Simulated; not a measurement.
# F6FeSn, PBE: a self-consistent calculation at fixed positions

Program: an electronic-structure code (development build), plane waves with its own PAW datasets. The cell is strained, with displaced atoms. It was generated, and needn't be a real material.

## Input

Lengths are in Å, energies in eV and positions fractional. Keys for the starting density, mixing and convergence are left out.

```yaml
crystal:
  lattice:
    - [5.293824, -0.013934, -0.01021]
    - [-2.658979, 4.483854, -0.029823]
    - [-2.660016, 1.463388, 4.771103]
  atoms:
    - { symbol: F, position: [0.419382, 0.983701, 0.233811] }
    - { symbol: F, position: [0.015941, 0.203938, 0.236986] }
    - { symbol: F, position: [0.806505, 0.580873, 0.246371] }
    - { symbol: F, position: [0.599985, 0.027431, 0.746158] }
    - { symbol: F, position: [0.989103, 0.811931, 0.75032] }
    - { symbol: F, position: [0.18666, 0.432403, 0.736755] }
    - { symbol: Fe, position: [0.493224, 0.507899, 0.501904] }
    - { symbol: Sn, position: [0.006208, 0.009132, 0.981885] }
kpoints:
  mp_grid: { grid: [4, 4, 4], shift: [0.0, 0.0, 0.5] }
magnetization:
  spin_polarized: false
scf:
  occupations: { method: gaussian, width: 0.0126 }
  lower_state_search: "off"
hamiltonian:
  pseudopotentials: { kind: paw }
  xc: pbe
basis:
  ecutwfc: 420
```

## Result

- Free energy: -15351.5523 eV per cell, -1918.9440 eV per atom (its zero depends on the PAW datasets)
- Energy extrapolated to zero smearing: -15351.5523 eV per cell
- Valence electrons: 72
- k-points at the start of the run: 32
- Spin: not polarised

Electrons near each atom are the smooth valence density's integral over a sphere (radii in Å: F 0.96, Fe 1.40, Sn 1.40). The spheres may overlap, only waves up to 11 Å⁻¹ are summed, and the values aren't ionic charges.

| Atom | Electrons |
|---|---|
| F 1 | 6.67 |
| F 2 | 6.65 |
| F 3 | 6.64 |
| F 4 | 6.70 |
| F 5 | 6.70 |
| F 6 | 6.68 |
| Fe 7 | 14.56 |
| Sn 8 | 12.73 |

Long-wave Fourier components of the smooth valence density, as its integral over the cell times exp(-iG·r), in electrons:

| h k l | d, Å | Re | Im |
|---|---|---|---|
| 0 0 1 | 4.777 | -2.31 | 1.35 |
| 1 -1 -1 | 4.346 | 3.08 | -2.54 |
| 1 0 0 | 4.319 | 3.59 | -0.39 |
| 0 1 0 | 4.292 | 2.39 | -0.09 |
| 1 -1 0 | 3.859 | 17.0 | 1.87 |
| 1 0 -1 | 3.858 | 18.0 | -1.21 |
| 0 1 1 | 3.771 | 18.4 | 0.02 |
| 0 1 -1 | 2.818 | 22.9 | -2.09 |
| 1 -1 -2 | 2.813 | 21.3 | -1.51 |
| 1 0 1 | 2.799 | 21.5 | 1.60 |
| 2 -1 -1 | 2.647 | 3.30 | 2.09 |
| 1 -2 -1 | 2.606 | 4.41 | 0.47 |
| 1 1 0 | 2.594 | 4.96 | -0.04 |
| 1 0 -2 | 2.437 | -7.58 | -2.85 |

This state isn't known to be the ground state.
